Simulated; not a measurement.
# As2Ni4O4, a composed functional: a self-consistent calculation at fixed positions

Program: an electronic-structure code (development build), plane waves with its own PAW datasets. The cell is a known structure type with other elements put in, at an estimated volume. It was generated, and needn't be a real material.

## Input

Lengths are in Å, energies in eV and positions fractional. Keys for the starting density, mixing and convergence are left out.

```yaml
crystal:
  lattice:
    - [0.0, 5.67994194, 0.0]
    - [5.18534019, 0.0, 0.0]
    - [2.5926706, 2.83997097, -4.20646121]
  atoms:
    - { symbol: As, position: [0.359, 0.109, 0.782] }
    - { symbol: As, position: [0.641, 0.891, 0.218] }
    - { symbol: Ni, position: [0.5, 0.5, 0.0] }
    - { symbol: Ni, position: [0.0, 0.5, 0.0] }
    - { symbol: O, position: [0.834, 0.298, 0.404] }
    - { symbol: O, position: [0.262, 0.298, 0.404] }
    - { symbol: O, position: [0.166, 0.702, 0.596] }
    - { symbol: O, position: [0.738, 0.702, 0.596] }
    - { symbol: Ni, position: [0.0, 0.0, 0.5] }
    - { symbol: Ni, position: [0.0, 0.5, 0.5] }
kpoints:
  mp_grid: { grid: [4, 4, 4], shift: [0.0, 0.0, 0.0] }
magnetization:
  spin_polarized: false
scf:
  occupations: { method: fermi_dirac }
  lower_state_search: "off"
hamiltonian:
  pseudopotentials: { kind: paw }
  xc: { exchange: { b88: 0.25, rpw86: 0.75 }, correlation: pbe }
basis:
  ecutwfc: 420
```

## Result

- Free energy: -35496.3445 eV per cell, -3549.6344 eV per atom (its zero depends on the PAW datasets)
- Energy extrapolated to zero smearing: -35496.2374 eV per cell
- Valence electrons: 126
- k-points at the start of the run: 18
- Spin: not polarised

Electrons near each atom are the smooth valence density's integral over a sphere (radii in Å: As 1.40, Ni 1.38, O 0.95). The spheres may overlap, only waves up to 11 Å⁻¹ are summed, and the values aren't ionic charges.

| Atom | Electrons |
|---|---|
| As 1 | 13.60 |
| As 2 | 13.60 |
| Ni 3 | 18.60 |
| Ni 4 | 18.60 |
| O 5 | 5.83 |
| O 6 | 5.83 |
| O 7 | 5.83 |
| O 8 | 5.83 |
| Ni 9 | 18.96 |
| Ni 10 | 18.96 |

Long-wave Fourier components of the smooth valence density, as its integral over the cell times exp(-iG·r), in electrons:

| h k l | d, Å | Re | Im |
|---|---|---|---|
| 1 0 0 | 4.707 | 20.4 | 0.00 |
| 1 0 1 | 4.707 | -20.4 | 0.00 |
| 0 1 0 | 4.414 | -18.6 | 0.00 |
| 0 1 1 | 4.414 | -18.6 | 0.00 |
| 0 0 1 | 4.207 | -11.9 | 0.00 |
| 2 0 1 | 2.840 | -3.92 | 0.00 |
| 1 -1 1 | 2.832 | 20.8 | 0.00 |
| 1 1 0 | 2.832 | -20.8 | 0.00 |
| 1 1 2 | 2.832 | 20.8 | 0.00 |
| 1 -1 -1 | 2.832 | -20.8 | 0.00 |
| 0 2 1 | 2.593 | 33.5 | 0.00 |
| 1 0 2 | 2.514 | 42.4 | 0.00 |
| 1 0 -1 | 2.514 | -42.4 | 0.00 |
| 0 1 -1 | 2.467 | -20.6 | 0.00 |

This state isn't known to be the ground state.
